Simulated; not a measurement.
# C2Cl6F6Si2, PBEsol: a self-consistent calculation at fixed positions

Program: an electronic-structure code (development build), plane waves with its own PAW datasets. The cell is a slab in vacuum. It was generated, and needn't be a real material.

## Input

Lengths are in Å, energies in eV and positions fractional. Keys for the starting density, mixing and convergence are left out.

```yaml
crystal:
  lattice:
    - [7.497432, 0.0, 0.0]
    - [0.307881, 6.294978, 0.0]
    - [0.0, 0.0, 15.180116]
  atoms:
    - { symbol: C, position: [0.449922, 0.255483, 0.223412] }
    - { symbol: C, position: [0.786255, 0.75634, 0.362878] }
    - { symbol: Cl, position: [0.045017, 0.175571, 0.20156] }
    - { symbol: Cl, position: [0.722059, 0.807885, 0.07975] }
    - { symbol: Cl, position: [0.230964, 0.85283, 0.392428] }
    - { symbol: Cl, position: [0.327174, 0.204013, 0.036952] }
    - { symbol: F, position: [0.477492, 0.059167, 0.23314] }
    - { symbol: F, position: [0.796707, 0.029279, 0.359426] }
    - { symbol: Cl, position: [0.230018, 0.637153, 0.137308] }
    - { symbol: Cl, position: [0.028583, 0.400784, 0.451316] }
    - { symbol: Si, position: [0.267305, 0.314604, 0.151854] }
    - { symbol: Si, position: [0.016239, 0.711109, 0.450852] }
    - { symbol: F, position: [0.444264, 0.362308, 0.305316] }
    - { symbol: F, position: [0.664106, 0.744036, 0.401833] }
    - { symbol: F, position: [0.822193, 0.694079, 0.287564] }
    - { symbol: F, position: [0.607187, 0.321209, 0.189204] }
kpoints:
  mp_grid: { grid: [3, 3, 1], shift: [0.0, 0.5, 0.0] }
magnetization:
  spin_polarized: false
scf:
  occupations: { method: fermi_dirac }
  lower_state_search: "off"
hamiltonian:
  pseudopotentials: { kind: paw }
  xc: pbesol
basis:
  ecutwfc: 420
```

## Result

- Free energy: -12901.2457 eV per cell, -806.3279 eV per atom (its zero depends on the PAW datasets)
- Energy extrapolated to zero smearing: -12901.0798 eV per cell
- Valence electrons: 100
- k-points at the start of the run: 5
- Spin: not polarised

Electrons near each atom are the smooth valence density's integral over a sphere (radii in Å: C 1.06, Cl 1.28, F 0.96, Si 1.40). The spheres may overlap, only waves up to 11 Å⁻¹ are summed, and the values aren't ionic charges.

| Atom | Electrons |
|---|---|
| C 1 | 5.80 |
| C 2 | 6.68 |
| Cl 3 | 6.25 |
| Cl 4 | 5.94 |
| Cl 5 | 6.22 |
| Cl 6 | 6.36 |
| F 7 | 6.95 |
| F 8 | 6.62 |
| Cl 9 | 6.27 |
| Cl 10 | 6.31 |
| Si 11 | 4.85 |
| Si 12 | 3.80 |
| F 13 | 6.78 |
| F 14 | 7.15 |
| F 15 | 6.92 |
| F 16 | 6.83 |

Long-wave Fourier components of the smooth valence density, as the integral over the cell of the density times exp(-iG·r), in electrons:

| h k l | d, Å | Re | Im |
|---|---|---|---|
| 0 0 1 | 15.180 | -6.45 | -69.8 |
| 0 0 2 | 7.590 | -14.6 | 7.14 |
| 1 0 0 | 7.489 | -6.85 | 3.57 |
| 1 0 1 | 6.716 | -6.23 | -0.51 |
| 1 0 -1 | 6.716 | -16.5 | -19.6 |
| 0 1 0 | 6.295 | 2.67 | -1.48 |
| 0 1 1 | 5.815 | -3.22 | -15.5 |
| 0 1 -1 | 5.815 | 5.16 | -9.86 |
| 1 0 2 | 5.331 | -0.66 | 1.51 |
| 1 0 -2 | 5.331 | 25.8 | -11.4 |
| 0 0 3 | 5.060 | 1.33 | -11.8 |
| 1 1 0 | 4.939 | -18.9 | 16.1 |
| 0 1 2 | 4.845 | -16.9 | 16.0 |
| 0 1 -2 | 4.845 | 13.1 | 7.68 |

This state isn't known to be the ground state.
